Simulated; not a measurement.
# Nb2O10P2, a composed functional: a self-consistent calculation at fixed positions

Program: an electronic-structure code (development build), plane waves with its own PAW datasets. The cell is disordered. It was generated, and needn't be a real material.

## Input

Lengths are in Å, energies in eV and positions fractional. Keys for the starting density, mixing and convergence are left out.

```yaml
crystal:
  lattice:
    - [5.541254, 0.726648, 0.755345]
    - [-0.399349, 6.213125, -0.100719]
    - [-0.575187, 0.720585, 5.132332]
  atoms:
    - { symbol: Nb, position: [0.11825, 0.86411, 0.811424] }
    - { symbol: Nb, position: [0.553585, 0.188802, 0.550475] }
    - { symbol: O, position: [0.092197, 0.203735, 0.439196] }
    - { symbol: O, position: [0.33491, 0.037435, 0.173802] }
    - { symbol: P, position: [0.749758, 0.401371, 0.968286] }
    - { symbol: P, position: [0.889785, 0.53095, 0.380677] }
    - { symbol: O, position: [0.694182, 0.853379, 0.250109] }
    - { symbol: O, position: [0.913598, 0.088071, 0.177353] }
    - { symbol: O, position: [0.104935, 0.826116, 0.318384] }
    - { symbol: O, position: [0.261138, 0.5479, 0.525681] }
    - { symbol: O, position: [0.455177, 0.628759, 0.108169] }
    - { symbol: O, position: [0.647894, 0.832934, 0.883396] }
    - { symbol: O, position: [0.199296, 0.430991, 0.904691] }
    - { symbol: O, position: [0.52435, 0.740329, 0.570415] }
kpoints:
  mp_grid: { grid: [3, 3, 4], shift: [0.5, 0.5, 0.0] }
magnetization:
  spin_polarized: false
scf:
  occupations: { method: fermi_dirac }
  lower_state_search: "off"
hamiltonian:
  pseudopotentials: { kind: paw }
  xc: { exchange: rpbe, correlation: pbe }
basis:
  ecutwfc: 420
```

## Result

- Free energy: -16290.1040 eV per cell, -1163.5789 eV per atom (its zero depends on the PAW datasets)
- Energy extrapolated to zero smearing: -16289.9009 eV per cell
- Valence electrons: 96
- k-points at the start of the run: 19
- Spin: not polarised

Electrons near each atom are the smooth valence density's integral over a sphere (radii in Å: Nb 1.40, O 0.95, P 1.39). The spheres may overlap, only waves up to 11 Å⁻¹ are summed, and the values aren't ionic charges.

| Atom | Electrons |
|---|---|
| Nb 1 | 10.52 |
| Nb 2 | 10.62 |
| O 3 | 5.33 |
| O 4 | 5.27 |
| P 5 | 3.95 |
| P 6 | 4.02 |
| O 7 | 5.27 |
| O 8 | 5.31 |
| O 9 | 5.33 |
| O 10 | 5.28 |
| O 11 | 5.27 |
| O 12 | 5.29 |
| O 13 | 5.25 |
| O 14 | 5.29 |

Long-wave Fourier components of the smooth valence density, as its integral over the cell times exp(-iG·r), in electrons:

| h k l | d, Å | Re | Im |
|---|---|---|---|
| 0 1 0 | 6.164 | 10.0 | 10.1 |
| 1 0 0 | 5.625 | -3.15 | -7.86 |
| 0 0 1 | 5.168 | -4.68 | -4.87 |
| 1 1 0 | 4.282 | 4.56 | 1.29 |
| 0 1 1 | 4.233 | -0.84 | 1.64 |
| 1 -1 0 | 4.039 | 2.12 | 6.84 |
| 1 0 1 | 3.871 | 7.50 | -1.69 |
| 1 0 -1 | 3.744 | -0.17 | 4.84 |
| 0 1 -1 | 3.734 | 2.73 | 12.9 |
| 1 1 1 | 3.498 | -5.36 | -4.67 |
| 1 -1 -1 | 3.278 | 2.38 | 6.87 |
| 1 1 -1 | 3.127 | 7.18 | -4.97 |
| 1 -1 1 | 3.095 | 7.50 | -1.70 |
| 0 2 0 | 3.082 | -5.43 | 2.18 |

This state isn't known to be the ground state.
